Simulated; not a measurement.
# Fe2Cr4S8, r2SCAN: a self-consistent calculation at fixed positions

Program: an electronic-structure code (development build), plane waves with its own PAW datasets. The cell is strained, with displaced atoms. It was generated, and needn't be a real material.

## Input

Lengths are in Å, energies in eV and positions fractional. Keys for the starting density, mixing and convergence are left out.

```yaml
crystal:
  lattice:
    - [-0.100288, 5.05269, 4.963466]
    - [4.787343, -0.014847, 4.878026]
    - [4.740591, 4.920497, 0.031905]
  atoms:
    - { symbol: Fe, position: [0.948556, 0.994219, 0.01717] }
    - { symbol: Fe, position: [0.26721, 0.23073, 0.233317] }
    - { symbol: Cr, position: [0.623255, 0.609072, 0.64906] }
    - { symbol: Cr, position: [0.09154, 0.626815, 0.64658] }
    - { symbol: Cr, position: [0.632882, 0.646765, 0.097558] }
    - { symbol: Cr, position: [0.628907, 0.105265, 0.630695] }
    - { symbol: S, position: [0.397501, 0.397716, 0.364389] }
    - { symbol: S, position: [0.451202, 0.825423, 0.835074] }
    - { symbol: S, position: [0.365836, 0.384021, 0.851373] }
    - { symbol: S, position: [0.85777, 0.389106, 0.871156] }
    - { symbol: S, position: [0.837323, 0.379103, 0.370056] }
    - { symbol: S, position: [0.856503, 0.888155, 0.837664] }
    - { symbol: S, position: [0.384001, 0.842143, 0.367139] }
    - { symbol: S, position: [0.862108, 0.849448, 0.399525] }
kpoints:
  mp_grid: { grid: [3, 3, 3], shift: [0.5, 0.0, 0.0] }
magnetization:
  spin_polarized: false
scf:
  occupations: { method: fermi_dirac }
  lower_state_search: "off"
hamiltonian:
  pseudopotentials: { kind: paw }
  xc: r2scan
basis:
  ecutwfc: 500
```

## Result

- Free energy: -29750.3568 eV per cell, -2125.0255 eV per atom (its zero depends on the PAW datasets)
- Energy extrapolated to zero smearing: -29750.0147 eV per cell
- Valence electrons: 136
- k-points at the start of the run: 14
- Spin: not polarised

Electrons near each atom are the smooth valence density's integral over a sphere (radii in Å: Fe 1.40, Cr 1.40, S 1.32). The spheres may overlap, only waves up to 11 Å⁻¹ are summed, and the values aren't ionic charges.

| Atom | Electrons |
|---|---|
| Fe 1 | 15.84 |
| Fe 2 | 15.73 |
| Cr 3 | 14.04 |
| Cr 4 | 13.60 |
| Cr 5 | 13.86 |
| Cr 6 | 13.75 |
| S 7 | 5.38 |
| S 8 | 5.86 |
| S 9 | 5.55 |
| S 10 | 5.59 |
| S 11 | 5.41 |
| S 12 | 5.82 |
| S 13 | 5.50 |
| S 14 | 5.60 |

Long-wave Fourier components of the smooth valence density, as its integral over the cell times exp(-iG·r), in electrons:

| h k l | d, Å | Re | Im |
|---|---|---|---|
| 1 0 0 | 5.783 | -6.75 | 14.4 |
| 0 1 0 | 5.652 | -2.99 | 7.80 |
| 1 1 1 | 5.626 | -6.40 | -3.89 |
| 0 0 1 | 5.581 | 0.38 | 7.67 |
| 1 0 1 | 4.991 | -6.03 | 3.09 |
| 1 1 0 | 4.904 | -4.29 | 4.59 |
| 0 1 1 | 4.812 | -4.87 | -4.55 |
| 2 1 1 | 3.540 | 23.9 | 6.05 |
| 1 -1 0 | 3.517 | 25.3 | 2.47 |
| 0 1 -1 | 3.458 | 24.6 | 5.09 |
| 1 0 -1 | 3.453 | 24.6 | 2.99 |
| 1 2 1 | 3.417 | 23.6 | 5.30 |
| 1 1 2 | 3.414 | 24.3 | 5.52 |
| 2 0 1 | 3.043 | 24.6 | 29.7 |

This state isn't known to be the ground state.
